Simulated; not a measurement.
# Nb4Se4I4, r2SCAN: a self-consistent calculation at fixed positions

Program: an electronic-structure code (development build), plane waves with its own PAW datasets. The cell is strained, with displaced atoms. It was generated, and needn't be a real material.

## Input

Lengths are in Å, energies in eV and positions fractional. Keys for the starting density, mixing and convergence are left out.

```yaml
crystal:
  lattice:
    - [0.046113, 5.362273, 5.377195]
    - [5.351861, 0.033596, 5.389712]
    - [5.34685, 5.369779, 0.038607]
  atoms:
    - { symbol: Nb, position: [0.391894, 0.399602, 0.419234] }
    - { symbol: Nb, position: [0.798082, 0.36802, 0.413801] }
    - { symbol: Nb, position: [0.382801, 0.424677, 0.808985] }
    - { symbol: Nb, position: [0.402308, 0.800892, 0.4041] }
    - { symbol: Se, position: [0.629594, 0.63283, 0.618058] }
    - { symbol: Se, position: [0.119115, 0.607517, 0.66126] }
    - { symbol: Se, position: [0.641306, 0.643221, 0.062957] }
    - { symbol: Se, position: [0.63613, 0.134551, 0.630377] }
    - { symbol: I, position: [0.148591, 0.092931, 0.116855] }
    - { symbol: I, position: [0.651493, 0.130029, 0.120082] }
    - { symbol: I, position: [0.154531, 0.122792, 0.61547] }
    - { symbol: I, position: [0.091285, 0.634832, 0.087993] }
kpoints:
  mp_grid: { grid: [3, 3, 3], shift: [0.0, 0.0, 0.0] }
magnetization:
  spin_polarized: false
scf:
  occupations: { method: fermi_dirac, width: 0.011 }
  lower_state_search: "off"
hamiltonian:
  pseudopotentials: { kind: paw }
  xc: r2scan
basis:
  ecutwfc: 500
```

## Result

- Free energy: -70285.9319 eV per cell, -5857.1610 eV per atom (its zero depends on the PAW datasets)
- Energy extrapolated to zero smearing: -70285.9315 eV per cell
- Valence electrons: 184
- k-points at the start of the run: 14
- Spin: not polarised

Electrons near each atom are the smooth valence density's integral over a sphere (radii in Å: Nb 1.40, Se 1.40, I 1.40). The spheres may overlap, only waves up to 11 Å⁻¹ are summed, and the values aren't ionic charges.

| Atom | Electrons |
|---|---|
| Nb 1 | 11.42 |
| Nb 2 | 11.58 |
| Nb 3 | 11.71 |
| Nb 4 | 11.37 |
| Se 5 | 15.34 |
| Se 6 | 15.52 |
| Se 7 | 14.97 |
| Se 8 | 15.66 |
| I 9 | 15.15 |
| I 10 | 15.15 |
| I 11 | 15.21 |
| I 12 | 15.22 |

Long-wave Fourier components of the smooth valence density, as its integral over the cell times exp(-iG·r), in electrons:

| h k l | d, Å | Re | Im |
|---|---|---|---|
| 1 1 1 | 6.219 | -24.0 | 8.84 |
| 0 1 0 | 6.167 | -19.6 | -6.83 |
| 0 0 1 | 6.160 | -15.4 | 2.14 |
| 1 0 0 | 6.148 | -19.2 | -7.16 |
| 1 1 0 | 5.364 | 9.30 | 0.75 |
| 1 0 1 | 5.349 | 19.5 | 0.05 |
| 0 1 1 | 5.326 | 6.26 | -1.06 |
| 1 2 1 | 3.797 | 3.97 | -4.77 |
| 2 1 1 | 3.797 | 1.94 | 5.79 |
| 1 1 2 | 3.789 | 2.59 | -6.78 |
| 0 1 -1 | 3.779 | 4.69 | 18.3 |
| 1 0 -1 | 3.761 | 5.12 | 3.63 |
| 1 -1 0 | 3.760 | 1.86 | -2.69 |
| 2 2 1 | 3.247 | -1.80 | 1.82 |

This state isn't known to be the ground state.
